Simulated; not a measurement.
# Cd2K2Te2, PBEsol with spin-orbit coupling: a self-consistent calculation at fixed positions

Program: an electronic-structure code (development build), plane waves with its own PAW datasets. The cell is a known structure type with other elements put in, at an estimated volume. It was generated, and needn't be a real material.

## Input

Lengths are in Å, energies in eV and positions fractional. Keys for the starting density, mixing and convergence are left out.

```yaml
crystal:
  lattice:
    - [2.318133, 4.015121, 0.0]
    - [-2.318133, 4.015121, 0.0]
    - [0.0, 0.0, 10.343239]
  atoms:
    - { symbol: Cd, position: [0.3333, 0.3334, 0.75] }
    - { symbol: Cd, position: [0.6666, 0.6667, 0.25] }
    - { symbol: K, position: [0.0, 0.0, 0.0] }
    - { symbol: K, position: [0.0, 0.0, 0.5] }
    - { symbol: Te, position: [0.3333, 0.3334, 0.25] }
    - { symbol: Te, position: [0.6666, 0.6667, 0.75] }
kpoints:
  mp_grid: { grid: [5, 5, 2], shift: [0.0, 0.0, 0.5] }
magnetization:
  noncollinear: true
  spin_orbit: true
scf:
  occupations: { method: fermi_dirac }
hamiltonian:
  pseudopotentials: { kind: paw_fr }
  xc: pbesol
basis:
  ecutwfc: 420
```

## Result

- Free energy: -33215.3921 eV per cell, -5535.8987 eV per atom (its zero depends on the PAW datasets)
- Energy extrapolated to zero smearing: -33215.3061 eV per cell
- Valence electrons: 90
- k-points at the start of the run: 9
- Spin: spinor wavefunctions, with every site's spin moment under 0.01 μB

Electrons near each atom are the smooth valence density's integral over a sphere (radii in Å: Cd 1.40, K 1.40, Te 1.40). The spheres may overlap, only waves up to 11 Å⁻¹ are summed, and the values aren't ionic charges.

| Atom | Electrons |
|---|---|
| Cd 1 | 18.91 |
| Cd 2 | 18.91 |
| K 3 | 7.83 |
| K 4 | 7.83 |
| Te 5 | 14.24 |
| Te 6 | 14.24 |

Long-wave Fourier components of the smooth valence density, as its integral over the cell times exp(-iG·r), in electrons:

| h k l | d, Å | Re | Im |
|---|---|---|---|
| 0 0 2 | 5.172 | -46.6 | 0.00 |
| 0 1 0 | 4.015 | -14.9 | 0.01 |
| 1 0 0 | 4.015 | -14.9 | -0.01 |
| 1 1 0 | 4.015 | -14.9 | 0.00 |
| 0 1 1 | 3.743 | 7.14 | 0.00 |
| 0 1 -1 | 3.743 | -7.14 | 0.00 |
| 1 0 1 | 3.743 | 7.14 | 0.00 |
| 1 0 -1 | 3.743 | -7.14 | 0.00 |
| 1 1 1 | 3.743 | -7.14 | 0.00 |
| 1 1 -1 | 3.743 | 7.14 | 0.00 |
| 0 1 2 | 3.171 | 34.3 | -0.01 |
| 0 1 -2 | 3.171 | 34.3 | -0.01 |
| 1 0 2 | 3.171 | 34.3 | 0.01 |
| 1 0 -2 | 3.171 | 34.3 | 0.01 |

This state isn't known to be the ground state.
